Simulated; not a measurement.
# TiNaS2, a composed functional: a self-consistent calculation at fixed positions

Program: an electronic-structure code (development build), plane waves with its own PAW datasets. The cell matches entry 1538532 of the Crystallography Open Database, at 1.044 times its volume per atom.

## Input

Lengths are in Å, energies in eV and positions fractional. Keys for the starting density, mixing and convergence are left out.

```yaml
crystal:
  lattice:
    - [1.75962137, 1.01591377, 6.95935578]
    - [-1.75962137, 1.01591377, 6.95935578]
    - [0.0, -2.03183769, 6.95935578]
  atoms:
    - { symbol: Ti, position: [0.0, 0.0, 0.0] }
    - { symbol: Na, position: [0.5, 0.5, 0.5] }
    - { symbol: S, position: [0.274, 0.274, 0.274] }
    - { symbol: S, position: [0.726, 0.726, 0.726] }
kpoints:
  mp_grid: { grid: [6, 6, 6], shift: [0.0, 0.0, 0.0] }
magnetization:
  spin_polarized: false
scf:
  occupations: { method: fermi_dirac }
  lower_state_search: "off"
hamiltonian:
  pseudopotentials: { kind: paw }
  xc:
    exchange: { pbe: { weight: 1.0, kappa: 0.573, mu: 0.1597 } }
    correlation: pbe
basis:
  ecutwfc: 420
```

## Result

- Free energy: -5739.7362 eV per cell, -1434.9341 eV per atom (its zero depends on the PAW datasets)
- Energy extrapolated to zero smearing: -5739.6896 eV per cell
- Valence electrons: 33
- k-points at the start of the run: 32
- Spin: not polarised

Electrons near each atom are the smooth valence density's integral over a sphere (radii in Å: Ti 1.40, Na 1.40, S 1.32). The spheres may overlap, only waves up to 11 Å⁻¹ are summed, and the values aren't ionic charges.

| Atom | Electrons |
|---|---|
| Ti 1 | 11.31 |
| Na 2 | 8.22 |
| S 3 | 5.52 |
| S 4 | 5.52 |

Long-wave Fourier components of the smooth valence density, as its integral over the cell times exp(-iG·r), in electrons:

| h k l | d, Å | Re | Im |
|---|---|---|---|
| 1 1 1 | 6.959 | 7.00 | 0.00 |
| 2 2 2 | 3.480 | 10.9 | 0.00 |
| 1 0 0 | 3.016 | -0.15 | 0.00 |
| 0 0 1 | 3.016 | -0.15 | 0.00 |
| 0 1 0 | 3.016 | -0.15 | 0.00 |
| 0 1 1 | 2.926 | 8.85 | 0.00 |
| 1 0 1 | 2.926 | 8.85 | 0.00 |
| 1 1 0 | 2.926 | 8.85 | 0.00 |
| 2 1 1 | 2.632 | 16.1 | 0.00 |
| 1 1 2 | 2.632 | 16.1 | 0.00 |
| 1 2 1 | 2.632 | 16.1 | 0.00 |
| 2 2 1 | 2.462 | -2.33 | 0.00 |
| 1 2 2 | 2.462 | -2.33 | 0.00 |
| 2 1 2 | 2.462 | -2.33 | 0.00 |

This state isn't known to be the ground state.
